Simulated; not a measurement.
# Cu2F4, r2SCAN: a self-consistent calculation at fixed positions

Program: an electronic-structure code (development build), plane waves with its own PAW datasets. The cell is a known structure type with other elements put in, at an estimated volume. It was generated, and needn't be a real material.

## Input

Lengths are in Å, energies in eV and positions fractional. Keys for the starting density, mixing and convergence are left out.

```yaml
crystal:
  lattice:
    - [4.70816208, 0.0, 0.0]
    - [0.0, 4.70816208, 0.0]
    - [0.0, 0.0, 3.09491824]
  atoms:
    - { symbol: Cu, position: [0.0, 0.0, 0.0], spin: 1.0 }
    - { symbol: Cu, position: [0.5, 0.5, 0.5], spin: 1.0 }
    - { symbol: F, position: [0.304, 0.304, 0.0] }
    - { symbol: F, position: [0.696, 0.696, 0.0] }
    - { symbol: F, position: [0.804, 0.196, 0.5] }
    - { symbol: F, position: [0.196, 0.804, 0.5] }
kpoints:
  mp_grid: { grid: [4, 4, 6], shift: [0.0, 0.0, 0.0] }
magnetization:
  spin_polarized: true
scf:
  occupations: { method: fermi_dirac, width: 0.0872 }
hamiltonian:
  pseudopotentials: { kind: paw }
  xc: r2scan
basis:
  ecutwfc: 500
```

## Result

- Free energy: -16500.5578 eV per cell, -2750.0930 eV per atom (its zero depends on the PAW datasets)
- Energy extrapolated to zero smearing: -16500.5241 eV per cell
- Valence electrons: 66
- k-points at the start of the run: 24
- Spin: collinear
- Total spin moment of the cell: about 2.0 μB

Electrons near each atom are the smooth valence density's integral over a sphere (radii in Å: Cu 1.40, F 0.96). The spheres may overlap, only waves up to 11 Å⁻¹ are summed, and the values aren't ionic charges. The spin moments are the program's own, from other spheres that don't overlap.

| Atom | Electrons | Spin moment, μB |
|---|---|---|
| Cu 1 | 18.67 | 0.77 |
| Cu 2 | 18.67 | 0.77 |
| F 3 | 6.74 | 0.12 |
| F 4 | 6.74 | 0.12 |
| F 5 | 6.74 | 0.12 |
| F 6 | 6.74 | 0.12 |

Long-wave Fourier components of the smooth valence density, as its integral over the cell times exp(-iG·r), in electrons:

| h k l | d, Å | Re | Im |
|---|---|---|---|
| 1 1 0 | 3.329 | 32.4 | 0.00 |
| 1 -1 0 | 3.329 | 32.4 | 0.00 |
| 0 1 1 | 2.586 | 20.2 | 0.00 |
| 0 1 -1 | 2.586 | 20.2 | 0.00 |
| 1 0 1 | 2.586 | 20.2 | 0.00 |
| 1 0 -1 | 2.586 | 20.2 | 0.00 |
| 0 2 0 | 2.354 | 11.0 | 0.00 |
| 2 0 0 | 2.354 | 11.0 | 0.00 |
| 1 1 1 | 2.267 | -16.1 | 0.00 |
| 1 1 -1 | 2.267 | -16.1 | 0.00 |
| 1 -1 1 | 2.267 | 16.1 | 0.00 |
| 1 -1 -1 | 2.267 | 16.1 | 0.00 |
| 1 2 0 | 2.106 | 9.98 | 0.00 |
| 1 -2 0 | 2.106 | -9.98 | 0.00 |

This state isn't known to be the ground state.
